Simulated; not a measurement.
# Mn2S2Fe2O2, RPBE with spin-orbit coupling: a self-consistent calculation at fixed positions

Program: an electronic-structure code (development build), plane waves with its own PAW datasets. The cell is a known structure type with other elements put in, at an estimated volume. It was generated, and needn't be a real material.

## Input

Lengths are in Å, energies in eV and positions fractional. Keys for the starting density, mixing and convergence are left out.

```yaml
crystal:
  lattice:
    - [3.81126499, 0.0, 0.0]
    - [0.0, 3.81126499, 0.0]
    - [0.0, 0.0, 8.62094365]
  atoms:
    - { symbol: Mn, position: [0.75, 0.25, 0.5], spin: 4.5, spin_axis: [1.0, 0.0, 0.0] }
    - { symbol: Mn, position: [0.25, 0.75, 0.5], spin: 4.5, spin_axis: [1.0, 0.0, 0.0] }
    - { symbol: S, position: [0.25, 0.25, 0.3442] }
    - { symbol: S, position: [0.75, 0.75, 0.6558] }
    - { symbol: Fe, position: [0.25, 0.75, 0.0], spin: 4, spin_axis: [1.0, 0.0, 0.0] }
    - { symbol: Fe, position: [0.75, 0.25, 0.0], spin: 4, spin_axis: [1.0, 0.0, 0.0] }
    - { symbol: O, position: [0.25, 0.25, 0.9256] }
    - { symbol: O, position: [0.75, 0.75, 0.0744] }
kpoints:
  mp_grid: { grid: [5, 5, 2], shift: [0.5, 0.5, 0.0] }
magnetization:
  noncollinear: true
  spin_orbit: true
scf:
  occupations: { method: fermi_dirac, width: 0.0134 }
hamiltonian:
  pseudopotentials: { kind: paw_fr }
  xc: rpbe
basis:
  ecutwfc: 420
```

## Result

- Free energy: -19727.1500 eV per cell, -2465.8938 eV per atom (its zero depends on the PAW datasets)
- Energy extrapolated to zero smearing: -19727.1473 eV per cell
- Valence electrons: 86
- k-points at the start of the run: 18
- Spin: spinor wavefunctions
- Total spin moment of the cell: about (11.4, 0.0, 0.0) μB

Electrons near each atom are the smooth valence density's integral over a sphere (radii in Å: Mn 1.40, S 1.32, Fe 1.40, O 0.95). The spheres may overlap, only waves up to 11 Å⁻¹ are summed, and the values aren't ionic charges. The spin moments are the program's own, under a smooth weight round each atom that overlaps its neighbours', so an atom can show some of a neighbour's spin and they needn't add up to the total.

| Atom | Electrons | Spin moment (x, y, z), μB |
|---|---|---|
| Mn 1 | 14.73 | 1.61, 0.00, 0.00 |
| Mn 2 | 14.73 | 1.61, 0.00, 0.00 |
| S 3 | 5.47 | 0.00, 0.00, 0.00 |
| S 4 | 5.47 | 0.00, 0.00, 0.00 |
| Fe 5 | 15.72 | 3.46, 0.00, 0.00 |
| Fe 6 | 15.72 | 3.46, 0.00, 0.00 |
| O 7 | 5.70 | 0.82, 0.00, 0.00 |
| O 8 | 5.70 | 0.82, 0.00, 0.00 |

Long-wave Fourier components of the smooth valence density, as its integral over the cell times exp(-iG·r), in electrons:

| h k l | d, Å | Re | Im |
|---|---|---|---|
| 0 0 1 | 8.621 | 6.21 | 0.00 |
| 0 0 2 | 4.311 | 54.2 | 0.00 |
| 0 1 1 | 3.486 | -0.90 | 0.00 |
| 0 1 -1 | 3.486 | 0.90 | 0.00 |
| 1 0 1 | 3.486 | -0.90 | 0.00 |
| 1 0 -1 | 3.486 | 0.90 | 0.00 |
| 0 0 3 | 2.874 | 8.04 | 0.00 |
| 0 1 2 | 2.855 | 11.4 | 0.00 |
| 0 1 -2 | 2.855 | -11.4 | 0.00 |
| 1 0 2 | 2.855 | 11.4 | 0.00 |
| 1 0 -2 | 2.855 | -11.4 | 0.00 |
| 1 1 0 | 2.695 | 28.0 | 0.00 |
| 1 -1 0 | 2.695 | -28.0 | 0.00 |
| 1 1 1 | 2.572 | -3.13 | 0.00 |

A later search on this cell and these settings reached a state 145 meV per atom lower, so the state above isn't the ground state.
